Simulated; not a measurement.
# Pt2Ce2, a composed functional: a self-consistent calculation at fixed positions

Program: an electronic-structure code (development build), plane waves with its own PAW datasets. The cell matches entry 1539783 of the Crystallography Open Database, at 0.980 times its volume per atom.

## Input

Lengths are in Å, energies in eV and positions fractional. Keys for the starting density, mixing and convergence are left out.

```yaml
crystal:
  lattice:
    - [3.85824, 0.0, 0.0]
    - [1.92912, -5.386536, 0.0]
    - [0.0, 0.0, -4.486048]
  atoms:
    - { symbol: Pt, position: [0.414, 0.172, 0.75] }
    - { symbol: Pt, position: [0.586, 0.828, 0.25] }
    - { symbol: Ce, position: [0.1362, 0.7276, 0.75] }
    - { symbol: Ce, position: [0.8638, 0.2724, 0.25] }
kpoints:
  mp_grid: { grid: [3, 2, 3], shift: [0, 0, 0] }
magnetization:
  spin_polarized: false
scf:
  occupations: { method: methfessel_paxton, width: 0.0138 }
hamiltonian:
  pseudopotentials: { kind: paw }
  xc: { preset: r2scan0, exx: 0.206 }
basis:
  ecutwfc: 500
```

## Result

The hybrid ran on the mesh above. Its free energy and density were then corrected to a 5×4×4 mesh, by adding the change that an r2SCAN run showed between the two meshes.

- Free energy: -38248.7976 eV per cell, -9562.1994 eV per atom (its zero depends on the PAW datasets)
- Valence electrons: 60
- k-points at the start of the run: 8
- Spin: not polarised

Electrons near each atom are the smooth valence density's integral over a sphere (radii in Å: Pt 1.40, Ce 1.40). The spheres may overlap, only waves up to 11 Å⁻¹ are summed, and the values aren't ionic charges.

| Atom | Electrons |
|---|---|
| Pt 1 | 17.13 |
| Pt 2 | 17.13 |
| Ce 3 | 9.24 |
| Ce 4 | 9.24 |

Long-wave Fourier components of the smooth valence density, as its integral over the cell times exp(-iG·r), in electrons:

| h k l | d, Å | Re | Im |
|---|---|---|---|
| 0 1 0 | 5.386 | 12.0 | 0.00 |
| 1 0 0 | 3.632 | -14.1 | 0.00 |
| 1 1 0 | 3.632 | -14.1 | 0.00 |
| 0 1 1 | 3.447 | 10.8 | 0.00 |
| 0 1 -1 | 3.447 | -10.8 | 0.00 |
| 1 0 1 | 2.823 | 16.5 | 0.00 |
| 1 0 -1 | 2.823 | -16.5 | 0.00 |
| 1 1 1 | 2.823 | -16.5 | 0.00 |
| 1 1 -1 | 2.823 | 16.5 | 0.00 |
| 0 2 0 | 2.693 | -17.9 | 0.00 |
| 1 2 0 | 2.629 | -4.65 | 0.00 |
| 1 -1 0 | 2.629 | -4.64 | 0.00 |
| 0 2 1 | 2.309 | 14.4 | 0.00 |
| 0 2 -1 | 2.309 | -14.4 | 0.00 |

A later search on this cell and these settings reached a lower state, so the state above isn't the ground state.
